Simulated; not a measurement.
# NaO2Rh, PBE: a self-consistent calculation at fixed positions

Program: an electronic-structure code (development build), plane waves with its own PAW datasets. The cell is a slab in vacuum. It was generated, and needn't be a real material.

## Input

Lengths are in Å, energies in eV and positions fractional. Keys for the starting density, mixing and convergence are left out.

```yaml
crystal:
  lattice:
    - [5.515211, 0.0, 0.0]
    - [0.07937, 3.079163, 0.0]
    - [0.0, 0.0, 18.39418222]
  atoms:
    - { symbol: Na, position: [0.944495, 0.904676, 0.47753986] }
    - { symbol: O, position: [0.556167, 0.918887, 0.531283] }
    - { symbol: O, position: [0.201871, 0.321603, 0.52936122] }
    - { symbol: Rh, position: [0.449756, 0.333404, 0.468717] }
kpoints:
  mp_grid: { grid: [3, 6, 1], shift: [0.5, 0.0, 0.0] }
magnetization:
  spin_polarized: false
scf:
  occupations: { method: fermi_dirac }
hamiltonian:
  pseudopotentials: { kind: paw }
  xc: pbe
basis:
  ecutwfc: 420
```

## Result

- Free energy: -9018.6695 eV per cell, -2254.6674 eV per atom (its zero depends on the PAW datasets)
- Energy extrapolated to zero smearing: -9018.5972 eV per cell
- Valence electrons: 38
- k-points at the start of the run: 10
- Spin: not polarised

Electrons near each atom are the smooth valence density's integral over a sphere (radii in Å: Na 1.40, O 0.95, Rh 1.40). The spheres may overlap, only waves up to 11 Å⁻¹ are summed, and the values aren't ionic charges.

| Atom | Electrons |
|---|---|
| Na 1 | 8.42 |
| O 2 | 5.55 |
| O 3 | 5.59 |
| Rh 4 | 16.82 |

Long-wave Fourier components of the smooth valence density, as its integral over the cell times exp(-iG·r), in electrons:

| h k l | d, Å | Re | Im |
|---|---|---|---|
| 0 0 1 | 18.394 | -36.9 | -2.15 |
| 0 0 2 | 9.197 | 33.8 | 4.01 |
| 0 0 3 | 6.131 | -29.2 | -5.41 |
| 1 0 0 | 5.513 | -9.95 | -5.30 |
| 1 0 1 | 5.281 | 9.58 | 6.08 |
| 1 0 -1 | 5.281 | 9.43 | 4.13 |
| 1 0 2 | 4.729 | -8.46 | -6.28 |
| 1 0 -2 | 4.729 | -8.07 | -2.78 |
| 0 0 4 | 4.598 | 23.7 | 6.31 |
| 1 0 3 | 4.100 | 6.81 | 5.88 |
| 1 0 -3 | 4.100 | 6.08 | 1.50 |
| 0 0 5 | 3.679 | -18.0 | -6.80 |
| 1 0 4 | 3.531 | -4.92 | -4.98 |
| 1 0 -4 | 3.531 | -3.76 | -0.44 |

This state isn't known to be the ground state.
